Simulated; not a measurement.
# Tb2Ge4Co4, PBE: a self-consistent calculation at fixed positions

Program: an electronic-structure code (development build), plane waves with its own PAW datasets. The cell matches entry 1006158 of the Crystallography Open Database, at 1.014 times its volume per atom.

## Input

Lengths are in Å, energies in eV and positions fractional. Keys for the starting density, mixing and convergence are left out.

```yaml
crystal:
  lattice:
    - [-3.99973399, 3.99973399, 10.13117282]
    - [1.999867, -1.999867, 5.06558641]
    - [1.999867, 1.999867, -5.06558641]
  atoms:
    - { symbol: Tb, position: [0.0, 0.0, 0.0] }
    - { symbol: Tb, position: [0.5, 0.0, 0.0] }
    - { symbol: Ge, position: [0.1864, 0.3728, 0.0] }
    - { symbol: Ge, position: [0.6864, 0.3728, 0.0] }
    - { symbol: Ge, position: [0.3136, 0.6272, 0.0] }
    - { symbol: Ge, position: [0.8136, 0.6272, 0.0] }
    - { symbol: Co, position: [0.375, 0.25, 0.5] }
    - { symbol: Co, position: [0.875, 0.25, 0.5] }
    - { symbol: Co, position: [0.125, 0.75, 0.5] }
    - { symbol: Co, position: [0.625, 0.75, 0.5] }
kpoints:
  mp_grid: { grid: [3, 5, 6], shift: [0.5, 0.5, 0.5] }
magnetization:
  spin_polarized: true
scf:
  occupations: { method: fermi_dirac }
hamiltonian:
  pseudopotentials: { kind: paw }
  xc: pbe
basis:
  ecutwfc: 420
```

## Result

- Free energy: -57578.0903 eV per cell, -5757.8090 eV per atom (its zero depends on the PAW datasets)
- Energy extrapolated to zero smearing: -57577.8174 eV per cell
- Valence electrons: 162
- k-points at the start of the run: 45
- Spin: collinear
- Total spin moment of the cell: about 12.3 μB

Electrons near each atom are the smooth valence density's integral over a sphere (radii in Å: Tb 1.40, Ge 1.40, Co 1.39). The spheres may overlap, only waves up to 11 Å⁻¹ are summed, and the values aren't ionic charges. The spin moments are the program's own, from other spheres that don't overlap.

| Atom | Electrons | Spin moment, μB |
|---|---|---|
| Tb 1 | 16.75 | 5.86 |
| Tb 2 | 16.75 | 5.86 |
| Ge 3 | 13.38 | -0.01 |
| Ge 4 | 13.38 | -0.01 |
| Ge 5 | 13.38 | -0.01 |
| Ge 6 | 13.38 | -0.01 |
| Co 7 | 16.85 | 0.12 |
| Co 8 | 16.85 | 0.12 |
| Co 9 | 16.85 | 0.12 |
| Co 10 | 16.85 | 0.12 |

Long-wave Fourier components of the smooth valence density, as its integral over the cell times exp(-iG·r), in electrons:

| h k l | d, Å | Re | Im |
|---|---|---|---|
| 2 1 -1 | 5.066 | -31.2 | 0.00 |
| 0 1 0 | 3.720 | -3.44 | 0.00 |
| 2 0 -1 | 3.720 | -3.44 | 0.00 |
| 0 1 -1 | 3.720 | -3.44 | 0.00 |
| 2 0 0 | 3.720 | -3.44 | 0.00 |
| 0 0 1 | 2.828 | 10.3 | 0.00 |
| 2 -1 0 | 2.828 | 10.3 | 0.00 |
| 4 1 -2 | 2.580 | 46.2 | 0.00 |
| 2 2 -1 | 2.580 | 46.2 | 0.00 |
| 2 2 -2 | 2.580 | 46.2 | 0.00 |
| 4 1 -1 | 2.580 | 46.2 | 0.00 |
| 4 2 -2 | 2.533 | 30.5 | 0.00 |
| 2 1 -2 | 2.469 | 63.3 | 0.00 |
| 0 2 -1 | 2.469 | 63.3 | 0.00 |

This state isn't known to be the ground state. An open f shell has many self-consistent states, and a run often ends in a higher one.
